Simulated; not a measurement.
# La2Ru4, PBE: a self-consistent calculation at fixed positions

Program: an electronic-structure code (development build), plane waves with its own PAW datasets. The cell is a known structure type with other elements put in, then strained and with its atoms displaced. It was generated, and needn't be a real material.

## Input

Lengths are in Å, energies in eV and positions fractional. Keys for the starting density, mixing and convergence are left out.

```yaml
crystal:
  lattice:
    - [-0.016224, 3.836823, 3.853413]
    - [3.800135, 0.008923, 3.828266]
    - [3.850306, 3.861848, -0.041248]
  atoms:
    - { symbol: La, position: [0.984013, 0.969318, 0.041984] }
    - { symbol: La, position: [0.225998, 0.252198, 0.246185] }
    - { symbol: Ru, position: [0.631104, 0.669588, 0.606663] }
    - { symbol: Ru, position: [0.099725, 0.652288, 0.684596] }
    - { symbol: Ru, position: [0.604862, 0.616196, 0.159466] }
    - { symbol: Ru, position: [0.592804, 0.118233, 0.63714] }
kpoints:
  mp_grid: { grid: [4, 4, 4], shift: [0.0, 0.5, 0.0] }
magnetization:
  spin_polarized: false
scf:
  occupations: { method: fermi_dirac }
  lower_state_search: "off"
hamiltonian:
  pseudopotentials: { kind: paw }
  xc: pbe
basis:
  ecutwfc: 420
```

## Result

- Free energy: -36015.1395 eV per cell, -6002.5232 eV per atom (its zero depends on the PAW datasets)
- Energy extrapolated to zero smearing: -36015.0110 eV per cell
- Valence electrons: 86
- k-points at the start of the run: 32
- Spin: not polarised

Electrons near each atom are the smooth valence density's integral over a sphere (radii in Å: La 1.40, Ru 1.40). The spheres may overlap, only waves up to 11 Å⁻¹ are summed, and the values aren't ionic charges.

| Atom | Electrons |
|---|---|
| La 1 | 8.47 |
| La 2 | 8.44 |
| Ru 3 | 15.27 |
| Ru 4 | 15.23 |
| Ru 5 | 15.19 |
| Ru 6 | 15.25 |

Long-wave Fourier components of the smooth valence density, as its integral over the cell times exp(-iG·r), in electrons:

| h k l | d, Å | Re | Im |
|---|---|---|---|
| 0 0 1 | 4.486 | -9.65 | 9.83 |
| 1 0 0 | 4.448 | -11.1 | 10.5 |
| 1 1 1 | 4.423 | -11.9 | -9.96 |
| 0 1 0 | 4.409 | -6.93 | 15.7 |
| 1 1 0 | 3.861 | -4.43 | 1.33 |
| 1 0 1 | 3.845 | 5.94 | -2.12 |
| 0 1 1 | 3.833 | -5.72 | 1.22 |
| 1 0 -1 | 2.744 | 7.70 | -4.83 |
| 0 1 -1 | 2.730 | 5.76 | -3.69 |
| 1 1 2 | 2.726 | 4.26 | -2.40 |
| 2 1 1 | 2.719 | 6.20 | 9.53 |
| 1 -1 0 | 2.703 | 6.70 | -1.27 |
| 1 2 1 | 2.697 | 6.17 | -0.99 |
| 1 1 -1 | 2.341 | 19.8 | -3.30 |

This state isn't known to be the ground state.
